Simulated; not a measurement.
# Rb2RuBr6, PBE: a self-consistent calculation at fixed positions

Program: an electronic-structure code (development build), plane waves with its own PAW datasets. The cell is a crystal's, with a point defect. It was generated, and needn't be a real material.

## Input

Lengths are in Å, energies in eV and positions fractional. Keys for the starting density, mixing and convergence are left out.

```yaml
crystal:
  lattice:
    - [7.542885, 0.0631, 0.109735]
    - [-3.716796, 6.5059, -0.010682]
    - [0.091588, 0.042583, 6.242624]
  atoms:
    - { symbol: Rb, position: [0.33483, 0.666746, 0.737763] }
    - { symbol: Rb, position: [0.663995, 0.337867, 0.20382] }
    - { symbol: Ru, position: [0.010861, 0.02168, 0.476342] }
    - { symbol: Br, position: [0.190809, 0.379513, 0.334651] }
    - { symbol: Br, position: [0.78207, 0.146676, 0.757859] }
    - { symbol: Br, position: [0.666057, 0.819806, 0.233297] }
    - { symbol: Br, position: [0.814756, 0.694791, 0.76533] }
    - { symbol: Br, position: [0.180525, 0.865574, 0.264756] }
    - { symbol: Br, position: [0.317392, 0.168426, 0.78031] }
kpoints:
  mp_grid: { grid: [3, 3, 3], shift: [0.0, 0.0, 0.5] }
magnetization:
  spin_polarized: false
scf:
  occupations: { method: fermi_dirac }
  lower_state_search: "off"
hamiltonian:
  pseudopotentials: { kind: paw }
  xc: pbe
basis:
  ecutwfc: 420
```

## Result

- Free energy: -29119.3755 eV per cell, -3235.4862 eV per atom (its zero depends on the PAW datasets)
- Energy extrapolated to zero smearing: -29119.2091 eV per cell
- Valence electrons: 76
- k-points at the start of the run: 14
- Spin: not polarised

Electrons near each atom are the smooth valence density's integral over a sphere (radii in Å: Rb 1.40, Ru 1.40, Br 1.40). The spheres may overlap, only waves up to 11 Å⁻¹ are summed, and the values aren't ionic charges.

| Atom | Electrons |
|---|---|
| Rb 1 | 7.45 |
| Rb 2 | 7.43 |
| Ru 3 | 14.63 |
| Br 4 | 6.06 |
| Br 5 | 5.98 |
| Br 6 | 5.97 |
| Br 7 | 5.97 |
| Br 8 | 6.04 |
| Br 9 | 5.97 |

Long-wave Fourier components of the smooth valence density, as its integral over the cell times exp(-iG·r), in electrons:

| h k l | d, Å | Re | Im |
|---|---|---|---|
| 1 0 0 | 6.578 | 9.35 | -0.81 |
| 0 1 0 | 6.536 | 13.1 | -0.46 |
| 1 -1 0 | 6.485 | 14.2 | 1.39 |
| 0 0 1 | 6.240 | -13.2 | -0.88 |
| 1 0 1 | 4.601 | -13.0 | 3.56 |
| 0 1 1 | 4.544 | -12.7 | 0.55 |
| 1 -1 1 | 4.539 | -16.0 | -6.51 |
| 0 1 -1 | 4.484 | -8.58 | 1.44 |
| 1 0 -1 | 4.457 | -15.4 | 7.71 |
| 1 -1 -1 | 4.456 | -8.87 | -3.53 |
| 1 1 0 | 3.800 | 13.4 | -0.61 |
| 2 -1 0 | 3.770 | 14.0 | -0.95 |
| 1 -2 0 | 3.746 | 14.3 | -2.53 |
| 2 0 0 | 3.289 | -7.99 | -2.95 |

This state isn't known to be the ground state.
